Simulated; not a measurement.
# NdBi2O4Br, PBE: a self-consistent calculation at fixed positions

Program: an electronic-structure code (development build), plane waves with its own PAW datasets. The cell is a slab in vacuum. It was generated, and needn't be a real material.

## Input

Lengths are in Å, energies in eV and positions fractional. Keys for the starting density, mixing and convergence are left out.

```yaml
crystal:
  lattice:
    - [3.879811, 0.0, 0.0]
    - [-0.041953, 3.82515, 0.0]
    - [0.0, 0.0, 20.689942]
  atoms:
    - { symbol: Nd, position: [0.018807, 0.968363, 0.039628] }
    - { symbol: Bi, position: [0.5199, 0.525565, 0.351996] }
    - { symbol: Bi, position: [0.482946, 0.496761, 0.156716] }
    - { symbol: O, position: [0.515519, 0.978961, 0.404104] }
    - { symbol: O, position: [0.989255, 0.51183, 0.410764] }
    - { symbol: O, position: [0.494972, 0.979743, 0.097908] }
    - { symbol: O, position: [0.984028, 0.471483, 0.102518] }
    - { symbol: Br, position: [0.977216, 0.982495, 0.250531] }
kpoints:
  mp_grid: { grid: [5, 5, 1], shift: [0.0, 0.0, 0.0] }
magnetization:
  spin_polarized: false
scf:
  occupations: { method: fermi_dirac }
  lower_state_search: "off"
hamiltonian:
  pseudopotentials: { kind: paw }
  xc: pbe
basis:
  ecutwfc: 420
```

## Result

- Free energy: -37173.5939 eV per cell, -4646.6992 eV per atom (its zero depends on the PAW datasets)
- Energy extrapolated to zero smearing: -37173.2238 eV per cell
- Valence electrons: 75
- k-points at the start of the run: 13
- Spin: not polarised

Electrons near each atom are the smooth valence density's integral over a sphere (radii in Å: Nd 1.40, Bi 1.40, O 0.95, Br 1.40). The spheres may overlap, only waves up to 11 Å⁻¹ are summed, and the values aren't ionic charges.

| Atom | Electrons |
|---|---|
| Nd 1 | 11.70 |
| Bi 2 | 12.83 |
| Bi 3 | 12.71 |
| O 4 | 5.48 |
| O 5 | 5.39 |
| O 6 | 5.73 |
| O 7 | 5.73 |
| Br 8 | 6.06 |

Long-wave Fourier components of the smooth valence density, as its integral over the cell times exp(-iG·r), in electrons:

| h k l | d, Å | Re | Im |
|---|---|---|---|
| 0 0 1 | 20.690 | 12.1 | -47.9 |
| 0 0 2 | 10.345 | 3.78 | -6.05 |
| 0 0 3 | 6.897 | 6.39 | -31.0 |
| 0 0 4 | 5.173 | -23.1 | -5.44 |
| 0 0 5 | 4.138 | 5.07 | 4.72 |
| 1 0 0 | 3.880 | -6.85 | 0.93 |
| 0 1 0 | 3.825 | -6.87 | 4.20 |
| 1 0 1 | 3.813 | 9.31 | 6.97 |
| 1 0 -1 | 3.813 | 7.12 | -12.3 |
| 0 1 1 | 3.761 | 10.7 | 8.95 |
| 0 1 -1 | 3.761 | 6.11 | -9.91 |
| 1 0 2 | 3.632 | 6.74 | -5.38 |
| 1 0 -2 | 3.632 | 12.5 | 3.53 |
| 0 1 2 | 3.588 | 7.29 | -2.83 |

This state isn't known to be the ground state.
